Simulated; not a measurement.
# La2GeO6, PBE: a self-consistent calculation at fixed positions

Program: an electronic-structure code (development build), plane waves with its own PAW datasets. The cell is a crystal's, with a point defect. It was generated, and needn't be a real material.

## Input

Lengths are in Å, energies in eV and positions fractional. Keys for the starting density, mixing and convergence are left out.

```yaml
crystal:
  lattice:
    - [2.787471, 1.552181, 4.44654]
    - [-2.859811, 1.436465, 4.532859]
    - [-0.136383, -3.176475, 4.556971]
  atoms:
    - { symbol: La, position: [0.780808, 0.708395, 0.78477] }
    - { symbol: Ge, position: [0.492675, 0.515224, 0.505321] }
    - { symbol: O, position: [0.661546, 0.273254, 0.771069] }
    - { symbol: O, position: [0.823137, 0.680405, 0.252842] }
    - { symbol: O, position: [0.231317, 0.807854, 0.677777] }
    - { symbol: O, position: [0.207349, 0.342856, 0.708183] }
    - { symbol: O, position: [0.755987, 0.191986, 0.340749] }
    - { symbol: O, position: [0.366097, 0.729269, 0.178745] }
    - { symbol: La, position: [0.216125, 0.260251, 0.282627] }
kpoints:
  mp_grid: { grid: [4, 4, 4], shift: [0.0, 0.5, 0.0] }
magnetization:
  spin_polarized: true
scf:
  occupations: { method: fermi_dirac, width: 0.0594 }
hamiltonian:
  pseudopotentials: { kind: paw }
  xc: pbe
total_charge: -2
basis:
  ecutwfc: 420
```

## Result

- Free energy: -20185.2583 eV per cell, -2242.8065 eV per atom (its zero depends on the PAW datasets)
- Energy extrapolated to zero smearing: -20185.2583 eV per cell
- Valence electrons: 74
- k-points at the start of the run: 32
- Spin: collinear, with every site's spin moment under 0.01 μB

Electrons near each atom are the smooth valence density's integral over a sphere (radii in Å: La 1.40, Ge 1.40, O 0.95). The spheres may overlap, only waves up to 11 Å⁻¹ are summed, and the values aren't ionic charges.

| Atom | Electrons |
|---|---|
| La 1 | 8.45 |
| Ge 2 | 15.42 |
| O 3 | 5.84 |
| O 4 | 5.75 |
| O 5 | 5.77 |
| O 6 | 5.84 |
| O 7 | 5.72 |
| O 8 | 5.80 |
| La 9 | 8.39 |

Long-wave Fourier components of the smooth valence density, as its integral over the cell times exp(-iG·r), in electrons:

| h k l | d, Å | Re | Im |
|---|---|---|---|
| 1 0 0 | 4.564 | -10.4 | -0.18 |
| 1 1 1 | 4.509 | -16.7 | 0.84 |
| 0 1 0 | 4.491 | -16.3 | 1.25 |
| 0 0 1 | 4.449 | -14.9 | 0.93 |
| 0 1 1 | 4.057 | 7.91 | 2.46 |
| 1 0 1 | 3.863 | 7.71 | 1.78 |
| 1 1 0 | 3.793 | 8.29 | -0.47 |
| 1 -1 0 | 2.821 | 7.41 | 0.73 |
| 1 1 2 | 2.775 | 9.60 | -4.02 |
| 1 0 -1 | 2.773 | 4.76 | 2.08 |
| 1 2 1 | 2.768 | 8.63 | -0.17 |
| 2 1 1 | 2.736 | 10.3 | 0.46 |
| 0 1 -1 | 2.678 | 5.74 | 4.43 |
| 1 -1 -1 | 2.437 | -11.1 | -0.80 |

This state isn't known to be the ground state.
